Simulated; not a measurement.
# Ca2Al2F10, a composed functional: a self-consistent calculation at fixed positions

Program: an electronic-structure code (development build), plane waves with its own PAW datasets. The cell is strained, with displaced atoms. It was generated, and needn't be a real material.

## Input

Lengths are in Å, energies in eV and positions fractional. Keys for the starting density, mixing and convergence are left out.

```yaml
crystal:
  lattice:
    - [4.08271, 3.083008, 0.000891]
    - [4.292257, -3.372003, -0.108829]
    - [3.072631, -0.218828, -6.791848]
  atoms:
    - { symbol: Ca, position: [0.538864, 0.45461, 0.751617] }
    - { symbol: Ca, position: [0.459135, 0.538556, 0.250442] }
    - { symbol: Al, position: [0.00088, 0.99638, 9.1e-05] }
    - { symbol: Al, position: [0.995841, 0.005006, 0.503505] }
    - { symbol: F, position: [0.940186, 0.057185, 0.751381] }
    - { symbol: F, position: [0.06215, 0.939625, 0.249037] }
    - { symbol: F, position: [0.727711, 0.293177, 0.028294] }
    - { symbol: F, position: [0.705145, 0.274593, 0.468949] }
    - { symbol: F, position: [0.271645, 0.702568, 0.974998] }
    - { symbol: F, position: [0.283581, 0.722498, 0.522433] }
    - { symbol: F, position: [0.760344, 0.799456, 0.114405] }
    - { symbol: F, position: [0.19925, 0.239274, 0.390149] }
    - { symbol: F, position: [0.237579, 0.202018, 0.889722] }
    - { symbol: F, position: [0.794894, 0.76209, 0.611717] }
kpoints:
  mp_grid: { grid: [4, 4, 3], shift: [0.0, 0.5, 0.0] }
magnetization:
  spin_polarized: false
scf:
  occupations: { method: methfessel_paxton, width: 0.1373 }
  lower_state_search: "off"
hamiltonian:
  pseudopotentials: { kind: paw }
  xc:
    exchange: { pbe: { weight: 1.0, kappa: 0.599, mu: 0.136 } }
    correlation: pbesol
basis:
  ecutwfc: 420
```

## Result

- Free energy: -12679.5781 eV per cell, -905.6841 eV per atom (its zero depends on the PAW datasets)
- Energy extrapolated to zero smearing: -12679.5781 eV per cell
- Valence electrons: 96
- k-points at the start of the run: 24
- Spin: not polarised

Electrons near each atom are the smooth valence density's integral over a sphere (radii in Å: Ca 1.40, Al 1.40, F 0.96). The spheres may overlap, only waves up to 11 Å⁻¹ are summed, and the values aren't ionic charges.

| Atom | Electrons |
|---|---|
| Ca 1 | 8.60 |
| Ca 2 | 8.64 |
| Al 3 | 5.11 |
| Al 4 | 4.98 |
| F 5 | 6.78 |
| F 6 | 6.77 |
| F 7 | 6.75 |
| F 8 | 6.77 |
| F 9 | 6.75 |
| F 10 | 6.76 |
| F 11 | 6.82 |
| F 12 | 6.82 |
| F 13 | 6.82 |
| F 14 | 6.80 |

Long-wave Fourier components of the smooth valence density, as its integral over the cell times exp(-iG·r), in electrons:

| h k l | d, Å | Re | Im |
|---|---|---|---|
| 0 0 1 | 6.749 | 0.10 | -0.56 |
| 0 1 0 | 5.026 | -0.73 | -0.27 |
| 1 0 0 | 4.798 | -0.13 | -0.20 |
| 0 1 1 | 4.793 | 4.83 | 0.04 |
| 1 0 1 | 4.455 | -4.54 | 0.15 |
| 1 1 1 | 4.132 | -0.21 | -0.68 |
| 1 1 0 | 3.790 | 28.3 | 0.95 |
| 0 1 -1 | 3.545 | -2.74 | -0.24 |
| 1 0 -1 | 3.527 | 2.53 | -0.07 |
| 0 0 2 | 3.374 | 3.27 | 0.45 |
| 0 1 2 | 3.308 | 20.4 | -0.38 |
| 1 1 2 | 3.308 | 3.02 | 0.73 |
| 1 -1 0 | 3.221 | 21.1 | -0.07 |
| 1 0 2 | 3.143 | 20.3 | -0.73 |

This state isn't known to be the ground state.
